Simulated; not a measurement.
# MoW, r2SCAN: a self-consistent calculation at fixed positions

Program: an electronic-structure code (development build), plane waves with its own PAW datasets. The cell is a crystal's, with a point defect. It was generated, and needn't be a real material.

## Input

Lengths are in Å, energies in eV and positions fractional. Keys for the starting density, mixing and convergence are left out.

```yaml
crystal:
  lattice:
    - [-0.016025, 3.151589, 3.158393]
    - [1.582299, -1.578647, 1.574037]
    - [1.585597, 1.572284, -1.583698]
  atoms:
    - { symbol: Mo, position: [0.035607, 0.016006, 0.050497] }
    - { symbol: W, position: [0.516765, 0.574915, 0.47103] }
kpoints:
  mp_grid: { grid: [4, 7, 7], shift: [0.5, 0.0, 0.5] }
magnetization:
  spin_polarized: false
scf:
  occupations: { method: fermi_dirac }
  lower_state_search: "off"
hamiltonian:
  pseudopotentials: { kind: paw }
  xc: r2scan
basis:
  ecutwfc: 500
```

## Result

- Free energy: -15364.5169 eV per cell, -7682.2585 eV per atom (its zero depends on the PAW datasets)
- Energy extrapolated to zero smearing: -15364.4947 eV per cell
- Valence electrons: 28
- k-points at the start of the run: 98
- Spin: not polarised

Electrons near each atom are the smooth valence density's integral over a sphere (radii in Å: Mo 1.40, W 1.40). The spheres may overlap, only waves up to 11 Å⁻¹ are summed, and the values aren't ionic charges.

| Atom | Electrons |
|---|---|
| Mo 1 | 12.89 |
| W 2 | 12.66 |

Long-wave Fourier components of the smooth valence density, as its integral over the cell times exp(-iG·r), in electrons:

| h k l | d, Å | Re | Im |
|---|---|---|---|
| 1 0 0 | 4.462 | 0.02 | -1.26 |
| 0 0 1 | 2.585 | 0.18 | -3.12 |
| 0 1 0 | 2.581 | 1.04 | 2.09 |
| 1 0 -1 | 2.243 | 9.82 | -0.87 |
| 1 -1 0 | 2.239 | 9.66 | 1.07 |
| 2 0 0 | 2.231 | 9.33 | -3.24 |
| 0 1 -1 | 2.230 | 8.83 | -1.76 |
| 1 1 0 | 2.230 | 8.90 | -4.24 |
| 1 0 1 | 2.230 | 9.16 | -2.30 |
| 1 1 -1 | 1.997 | 1.48 | 2.56 |
| 1 -1 1 | 1.993 | 0.60 | -3.80 |
| 2 0 -1 | 1.695 | 0.57 | 0.62 |
| 2 -1 0 | 1.692 | 0.30 | -1.71 |
| 2 1 0 | 1.684 | 0.54 | 0.09 |

This state isn't known to be the ground state.
